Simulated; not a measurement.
# Fe2Cs2Se4, PBE: a self-consistent calculation at fixed positions

Program: an electronic-structure code (development build), plane waves with its own PAW datasets. The cell is a known structure type with other elements put in, then strained and with its atoms displaced. It was generated, and needn't be a real material.

## Input

Lengths are in Å, energies in eV and positions fractional. Keys for the starting density, mixing and convergence are left out.

```yaml
crystal:
  lattice:
    - [3.471751, 5.693602, 0.000956]
    - [3.598761, -5.772186, -0.022813]
    - [2.035013, -0.032742, -5.014616]
  atoms:
    - { symbol: Fe, position: [0.991649, 0.998157, 0.755581], spin: 4, spin_axis: [0.53019, 0.35065, -0.77197] }
    - { symbol: Fe, position: [0.000582, 0.995146, 0.251526], spin: 4, spin_axis: [-0.11243, 0.42061, 0.90025] }
    - { symbol: Cs, position: [0.353644, 0.642538, 0.750209] }
    - { symbol: Cs, position: [0.644143, 0.353157, 0.247133] }
    - { symbol: Se, position: [0.301553, 0.083948, 0.923396] }
    - { symbol: Se, position: [0.923437, 0.700169, 0.565343] }
    - { symbol: Se, position: [0.704818, 0.922577, 0.070335] }
    - { symbol: Se, position: [0.088276, 0.299154, 0.43062] }
kpoints:
  mp_grid: { grid: [3, 3, 4], shift: [0.0, 0.5, 0.0] }
magnetization:
  noncollinear: true
  spin_orbit: false
scf:
  occupations: { method: gaussian, width: 0.0239 }
hamiltonian:
  pseudopotentials: { kind: paw }
  xc: pbe
basis:
  ecutwfc: 420
```

## Result

- Free energy: -42183.1774 eV per cell, -5272.8972 eV per atom (its zero depends on the PAW datasets)
- Energy extrapolated to zero smearing: -42183.1774 eV per cell
- Valence electrons: 114
- k-points at the start of the run: 19
- Spin: spinor wavefunctions
- Total spin moment of the cell: about (0.0, 0.0, 0.0) μB

Electrons near each atom are the smooth valence density's integral over a sphere (radii in Å: Fe 1.40, Cs 1.40, Se 1.40). The spheres may overlap, only waves up to 11 Å⁻¹ are summed, and the values aren't ionic charges. The spin moments are the program's own, under a smooth weight round each atom that overlaps its neighbours', so an atom can show some of a neighbour's spin and they needn't add up to the total.

| Atom | Electrons | Spin moment (x, y, z), μB |
|---|---|---|
| Fe 1 | 16.40 | 0.77, -0.10, -2.03 |
| Fe 2 | 16.35 | -0.78, 0.10, 2.04 |
| Cs 3 | 6.73 | 0.00, 0.00, 0.00 |
| Cs 4 | 6.73 | 0.00, 0.00, 0.00 |
| Se 5 | 15.30 | -0.01, 0.00, 0.03 |
| Se 6 | 15.31 | -0.02, 0.00, 0.06 |
| Se 7 | 15.40 | 0.02, 0.00, -0.06 |
| Se 8 | 15.30 | 0.02, 0.00, -0.05 |

Long-wave Fourier components of the smooth valence density, as its integral over the cell times exp(-iG·r), in electrons:

| h k l | d, Å | Re | Im |
|---|---|---|---|
| 1 -1 0 | 5.732 | 37.2 | -0.12 |
| 0 1 0 | 5.729 | 37.0 | -0.04 |
| 1 0 0 | 5.636 | 37.0 | -0.10 |
| 0 0 1 | 5.008 | 0.00 | 0.17 |
| 0 1 1 | 4.609 | 15.8 | -0.25 |
| 1 0 1 | 4.547 | -14.4 | 0.76 |
| 1 -1 -1 | 3.779 | -11.2 | 0.77 |
| 1 -1 1 | 3.764 | 11.5 | 0.17 |
| 1 1 1 | 3.389 | 1.14 | -0.03 |
| 1 -2 0 | 3.327 | 22.6 | 0.71 |
| 2 -1 0 | 3.273 | 22.5 | -0.03 |
| 1 1 0 | 3.271 | -2.71 | 2.48 |
| 0 1 -1 | 3.269 | 34.0 | -0.65 |
| 1 0 -1 | 3.256 | -34.0 | 1.35 |

This state isn't known to be the ground state.
